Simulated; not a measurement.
# CdMgC2O6, a composed functional: a self-consistent calculation at fixed positions

Program: an electronic-structure code (development build), plane waves with its own PAW datasets. The cell is strained, with displaced atoms. It was generated, and needn't be a real material.

## Input

Lengths are in Å, energies in eV and positions fractional. Keys for the starting density, mixing and convergence are left out.

```yaml
crystal:
  lattice:
    - [2.385366, 4.127793, -0.014444]
    - [-2.358418, 4.112235, 0.01138]
    - [-0.037167, -2.748607, 5.166893]
  atoms:
    - { symbol: Cd, position: [0.991597, 0.005365, 0.99368] }
    - { symbol: Mg, position: [0.495631, 0.493677, 0.49437] }
    - { symbol: C, position: [0.245664, 0.239572, 0.734347] }
    - { symbol: C, position: [0.760988, 0.758388, 0.272672] }
    - { symbol: O, position: [0.763995, 0.771001, 0.84111] }
    - { symbol: O, position: [0.292893, 0.763202, 0.834141] }
    - { symbol: O, position: [0.765608, 0.304752, 0.836047] }
    - { symbol: O, position: [0.241747, 0.230409, 0.169875] }
    - { symbol: O, position: [0.68735, 0.237544, 0.16425] }
    - { symbol: O, position: [0.246464, 0.698148, 0.172389] }
kpoints:
  mp_grid: { grid: [5, 5, 4], shift: [0.0, 0.0, 0.5] }
magnetization:
  spin_polarized: false
scf:
  occupations: { method: fermi_dirac }
  lower_state_search: "off"
hamiltonian:
  pseudopotentials: { kind: paw }
  xc:
    exchange: { pbe: { weight: 1.0, kappa: 0.821, mu: 0.1223 } }
    correlation: { pbe: { weight: 1.0, beta: 0.0417 } }
basis:
  ecutwfc: 420
```

## Result

- Free energy: -13920.7053 eV per cell, -1392.0705 eV per atom (its zero depends on the PAW datasets)
- Energy extrapolated to zero smearing: -13920.6284 eV per cell
- Valence electrons: 74
- k-points at the start of the run: 50
- Spin: not polarised

Electrons near each atom are the smooth valence density's integral over a sphere (radii in Å: Cd 1.40, Mg 1.40, C 1.06, O 0.95). The spheres may overlap, only waves up to 11 Å⁻¹ are summed, and the values aren't ionic charges.

| Atom | Electrons |
|---|---|
| Cd 1 | 23.22 |
| Mg 2 | 9.28 |
| C 3 | 2.79 |
| C 4 | 2.79 |
| O 5 | 5.72 |
| O 6 | 5.72 |
| O 7 | 5.79 |
| O 8 | 5.68 |
| O 9 | 5.66 |
| O 10 | 5.65 |

Long-wave Fourier components of the smooth valence density, as its integral over the cell times exp(-iG·r), in electrons:

| h k l | d, Å | Re | Im |
|---|---|---|---|
| 0 0 1 | 5.166 | 24.1 | 0.07 |
| 1 1 -1 | 3.982 | 6.62 | -0.58 |
| 1 0 0 | 3.974 | 5.77 | 0.33 |
| 0 1 0 | 3.972 | 6.58 | -0.80 |
| 1 0 -1 | 3.655 | 25.4 | -0.37 |
| 1 1 0 | 3.637 | 25.7 | 1.19 |
| 0 1 -1 | 3.610 | 25.4 | -1.15 |
| 0 1 1 | 2.829 | 15.0 | 0.59 |
| 1 1 -2 | 2.823 | 14.9 | -0.82 |
| 1 0 1 | 2.809 | 14.3 | 2.64 |
| 0 0 2 | 2.583 | 3.45 | 2.02 |
| 1 0 -2 | 2.489 | 13.1 | 0.17 |
| 1 1 1 | 2.476 | 12.6 | 0.23 |
| 0 1 -2 | 2.462 | 12.9 | -0.92 |

This state isn't known to be the ground state.
